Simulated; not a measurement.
# In3Tb, PBE: a self-consistent calculation at fixed positions

Program: an electronic-structure code (development build), plane waves with its own PAW datasets. The cell is a slab in vacuum. It was generated, and needn't be a real material.

## Input

Lengths are in Å, energies in eV and positions fractional. Keys for the starting density, mixing and convergence are left out.

```yaml
crystal:
  lattice:
    - [6.408993, 0.0, 0.0]
    - [0.095157, 4.964519, 0.0]
    - [0.0, 0.0, 14.490669]
  atoms:
    - { symbol: In, position: [0.363845, 0.528973, 0.169913] }
    - { symbol: In, position: [0.613828, 0.030086, 0.054471] }
    - { symbol: In, position: [0.879954, 0.543846, 0.164913] }
    - { symbol: Tb, position: [0.115344, 0.951408, 0.04347] }
kpoints:
  mp_grid: { grid: [3, 4, 1], shift: [0.5, 0.0, 0.0] }
magnetization:
  spin_polarized: false
scf:
  occupations: { method: fermi_dirac }
  lower_state_search: "off"
hamiltonian:
  pseudopotentials: { kind: paw }
  xc: pbe
basis:
  ecutwfc: 420
```

## Result

- Free energy: -26730.6591 eV per cell, -6682.6648 eV per atom (its zero depends on the PAW datasets)
- Energy extrapolated to zero smearing: -26730.1720 eV per cell
- Valence electrons: 58
- k-points at the start of the run: 7
- Spin: not polarised

Electrons near each atom are the smooth valence density's integral over a sphere (radii in Å: In 1.40, Tb 1.40). The spheres may overlap, only waves up to 11 Å⁻¹ are summed, and the values aren't ionic charges.

| Atom | Electrons |
|---|---|
| In 1 | 11.34 |
| In 2 | 11.37 |
| In 3 | 11.36 |
| Tb 4 | 16.82 |

Long-wave Fourier components of the smooth valence density, as its integral over the cell times exp(-iG·r), in electrons:

| h k l | d, Å | Re | Im |
|---|---|---|---|
| 0 0 1 | 14.491 | 42.2 | -31.2 |
| 0 0 2 | 7.245 | 11.8 | -36.4 |
| 1 0 0 | 6.408 | 4.53 | -4.20 |
| 1 0 1 | 5.860 | 3.01 | -4.67 |
| 1 0 -1 | 5.860 | 5.61 | -2.47 |
| 0 1 0 | 4.965 | 4.62 | 7.33 |
| 0 0 3 | 4.830 | -4.80 | -19.8 |
| 1 0 2 | 4.800 | 2.17 | -4.55 |
| 1 0 -2 | 4.800 | 5.11 | -0.56 |
| 0 1 1 | 4.697 | 17.9 | 14.6 |
| 0 1 -1 | 4.697 | 8.68 | -4.95 |
| 0 1 2 | 4.095 | 32.7 | 2.96 |
| 0 1 -2 | 4.095 | 23.0 | -2.82 |
| 1 1 0 | 3.961 | 5.91 | 3.20 |

This state isn't known to be the ground state.
